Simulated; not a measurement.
# HoPt3, HSE06: a self-consistent calculation at fixed positions

Program: an electronic-structure code (development build), plane waves with its own PAW datasets. The cell is a known structure type with other elements put in, at an estimated volume. It was generated, and needn't be a real material.

## Input

Lengths are in Å, energies in eV and positions fractional. Keys for the starting density, mixing and convergence are left out.

```yaml
crystal:
  lattice:
    - [3.996493, 0.0, 0.0]
    - [0.0, 3.996493, 0.0]
    - [0.0, 0.0, 3.996493]
  atoms:
    - { symbol: Ho, position: [0.0, 0.0, 0.0], spin: 2.8 }
    - { symbol: Pt, position: [0.0, 0.5, 0.5], spin: 0.0 }
    - { symbol: Pt, position: [0.5, 0.0, 0.5], spin: 0.0 }
    - { symbol: Pt, position: [0.5, 0.5, 0.0], spin: 0.0 }
  symmetry: { detect: false, time_reversal: true }
kpoints:
  mp_grid: { grid: [3, 3, 3], shift: [0, 0, 0] }
magnetization:
  spin_polarized: true
scf:
  occupations: { method: fermi_dirac, width: 0.0101 }
hamiltonian:
  pseudopotentials: { kind: paw }
  xc: hse06
basis:
  ecutwfc: 420
```

## Result

The hybrid ran on the mesh above. Its free energy and density were then corrected to a 5×5×5 mesh, by adding the change that a PBE run showed between the two meshes.

- Free energy: -48899.6759 eV per cell, -12224.9190 eV per atom (its zero depends on the PAW datasets)
- Valence electrons: 75
- k-points at the start of the run: 14
- Spin: collinear
- Total spin moment of the cell: about 4.1 μB

Electrons near each atom are the smooth valence density's integral over a sphere (radii in Å: Ho 1.40, Pt 1.40). The spheres may overlap, only waves up to 11 Å⁻¹ are summed, and the values aren't ionic charges. The spin moments are the program's own, from other spheres that don't overlap.

| Atom | Electrons | Spin moment, μB |
|---|---|---|
| Ho 1 | 19.15 | 4.06 |
| Pt 2 | 17.19 | 0.01 |
| Pt 3 | 17.19 | 0.01 |
| Pt 4 | 17.19 | 0.01 |

Long-wave Fourier components of the smooth valence density, as its integral over the cell times exp(-iG·r), in electrons:

| h k l | d, Å | Re | Im |
|---|---|---|---|
| 0 0 1 | 3.997 | 2.46 | 0.00 |
| 0 1 0 | 3.997 | 2.46 | 0.00 |
| 1 0 0 | 3.997 | 2.46 | 0.00 |
| 0 1 1 | 2.826 | 2.58 | 0.00 |
| 0 1 -1 | 2.826 | 2.60 | 0.00 |
| 1 0 1 | 2.826 | 2.59 | 0.00 |
| 1 0 -1 | 2.826 | 2.60 | 0.00 |
| 1 1 0 | 2.826 | 2.59 | 0.00 |
| 1 -1 0 | 2.826 | 2.60 | 0.00 |
| 1 1 1 | 2.307 | 34.7 | 0.00 |
| 1 1 -1 | 2.307 | 34.7 | 0.00 |
| 1 -1 1 | 2.307 | 34.7 | 0.00 |
| 1 -1 -1 | 2.307 | 34.7 | 0.00 |
| 0 0 2 | 1.998 | 28.2 | 0.00 |

This state isn't known to be the ground state. A hybrid can settle in a wrong state on a partly filled d or f shell, so these values are doubtful.
